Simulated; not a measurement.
# Al2C2Mg, PBE: a self-consistent calculation at fixed positions

Program: an electronic-structure code (development build), plane waves with its own PAW datasets. The cell is strained, with displaced atoms. It was generated, and needn't be a real material.

## Input

Lengths are in Å, energies in eV and positions fractional. Keys for the starting density, mixing and convergence are left out.

```yaml
crystal:
  lattice:
    - [3.398043, -0.000736, 0.002435]
    - [-1.699659, 2.945551, -0.004069]
    - [0.004195, -0.005672, 5.858545]
  atoms:
    - { symbol: Al, position: [0.363371, 0.663566, 0.383063] }
    - { symbol: Al, position: [0.643741, 0.344561, 0.621472] }
    - { symbol: C, position: [0.33657, 0.620991, 0.738684] }
    - { symbol: C, position: [0.676205, 0.318458, 0.263796] }
    - { symbol: Mg, position: [0.052319, 0.021792, 0.02162] }
kpoints:
  mp_grid: { grid: [6, 6, 3], shift: [0.5, 0.0, 0.5] }
magnetization:
  spin_polarized: false
scf:
  occupations: { method: fermi_dirac }
  lower_state_search: "off"
hamiltonian:
  pseudopotentials: { kind: paw }
  xc: pbe
basis:
  ecutwfc: 420
```

## Result

- Free energy: -3499.8134 eV per cell, -699.9627 eV per atom (its zero depends on the PAW datasets)
- Energy extrapolated to zero smearing: -3499.8133 eV per cell
- Valence electrons: 24
- k-points at the start of the run: 54
- Spin: not polarised

Electrons near each atom are the smooth valence density's integral over a sphere (radii in Å: Al 1.40, C 1.06, Mg 1.40). The spheres may overlap, only waves up to 11 Å⁻¹ are summed, and the values aren't ionic charges.

| Atom | Electrons |
|---|---|
| Al 1 | 3.04 |
| Al 2 | 3.11 |
| C 3 | 3.89 |
| C 4 | 3.90 |
| Mg 5 | 9.03 |

Long-wave Fourier components of the smooth valence density, as its integral over the cell times exp(-iG·r), in electrons:

| h k l | d, Å | Re | Im |
|---|---|---|---|
| 0 0 1 | 5.859 | 5.34 | -1.13 |
| 0 1 0 | 2.945 | 3.60 | -1.52 |
| 1 -1 0 | 2.944 | 4.58 | -0.84 |
| 1 0 0 | 2.943 | 3.62 | -2.18 |
| 0 0 2 | 2.929 | 2.00 | -1.85 |
| 0 1 -1 | 2.633 | 10.2 | 0.73 |
| 1 -1 1 | 2.633 | 3.17 | -1.28 |
| 1 0 1 | 2.630 | 9.84 | -3.18 |
| 1 0 -1 | 2.629 | 3.57 | -1.18 |
| 0 1 1 | 2.629 | 3.77 | -2.43 |
| 1 -1 -1 | 2.628 | 10.3 | -1.31 |
| 0 1 -2 | 2.079 | 6.80 | 1.02 |
| 1 -1 2 | 2.079 | 6.83 | -3.03 |
| 1 0 2 | 2.076 | 5.54 | -3.36 |

This state isn't known to be the ground state.
